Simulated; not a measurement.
# I2Sb2Se4Cu2, PBE: a self-consistent calculation at fixed positions

Program: an electronic-structure code (development build), plane waves with its own PAW datasets. The cell is a known structure type with other elements put in, then strained and with its atoms displaced. It was generated, and needn't be a real material.

## Input

Lengths are in Å, energies in eV and positions fractional. Keys for the starting density, mixing and convergence are left out.

```yaml
crystal:
  lattice:
    - [0.095168, 4.094171, 0.075468]
    - [6.602949, -1.890052, -0.291154]
    - [0.608109, -0.183629, -10.581202]
  atoms:
    - { symbol: I, position: [0.331557, 0.749539, 0.913483] }
    - { symbol: I, position: [0.67418, 0.205933, 0.075368] }
    - { symbol: Sb, position: [0.327289, 0.641352, 0.310342] }
    - { symbol: Sb, position: [0.686788, 0.446048, 0.723412] }
    - { symbol: Se, position: [0.113299, 0.174742, 0.728048] }
    - { symbol: Se, position: [0.934365, 0.861316, 0.257554] }
    - { symbol: Se, position: [0.385756, 0.753426, 0.566408] }
    - { symbol: Se, position: [0.584334, 0.264025, 0.449635] }
    - { symbol: Cu, position: [0.006924, 0.975692, 0.509148] }
    - { symbol: Cu, position: [0.999121, 0.949012, 0.023676] }
kpoints:
  mp_grid: { grid: [5, 3, 2], shift: [0.5, 0.5, 0.5] }
magnetization:
  spin_polarized: false
scf:
  occupations: { method: fermi_dirac }
  lower_state_search: "off"
hamiltonian:
  pseudopotentials: { kind: paw }
  xc: pbe
basis:
  ecutwfc: 420
```

## Result

- Free energy: -63121.1352 eV per cell, -6312.1135 eV per atom (its zero depends on the PAW datasets)
- Energy extrapolated to zero smearing: -63120.9917 eV per cell
- Valence electrons: 166
- k-points at the start of the run: 15
- Spin: not polarised

Electrons near each atom are the smooth valence density's integral over a sphere (radii in Å: I 1.40, Sb 1.40, Se 1.40, Cu 1.40). The spheres may overlap, only waves up to 11 Å⁻¹ are summed, and the values aren't ionic charges.

| Atom | Electrons |
|---|---|
| I 1 | 15.08 |
| I 2 | 15.08 |
| Sb 3 | 12.98 |
| Sb 4 | 12.83 |
| Se 5 | 14.85 |
| Se 6 | 15.10 |
| Se 7 | 14.88 |
| Se 8 | 14.71 |
| Cu 9 | 18.20 |
| Cu 10 | 18.38 |

Long-wave Fourier components of the smooth valence density, as its integral over the cell times exp(-iG·r), in electrons:

| h k l | d, Å | Re | Im |
|---|---|---|---|
| 0 0 1 | 10.544 | -11.1 | 1.45 |
| 0 1 0 | 6.619 | 33.1 | 12.8 |
| 0 1 1 | 5.867 | 20.3 | -8.22 |
| 0 1 -1 | 5.377 | -5.89 | 11.2 |
| 0 0 2 | 5.272 | 21.5 | -6.13 |
| 0 1 2 | 4.333 | 19.7 | -9.46 |
| 1 0 0 | 3.962 | 12.2 | -5.15 |
| 0 1 -2 | 3.942 | 45.0 | 15.0 |
| 1 -1 0 | 3.853 | 13.8 | -8.14 |
| 1 0 -1 | 3.720 | -1.39 | 9.34 |
| 1 0 1 | 3.698 | 19.6 | 1.55 |
| 1 -1 -1 | 3.697 | -5.04 | -0.24 |
| 1 -1 1 | 3.546 | -10.7 | 2.56 |
| 0 0 3 | 3.515 | 9.27 | -5.84 |

This state isn't known to be the ground state.
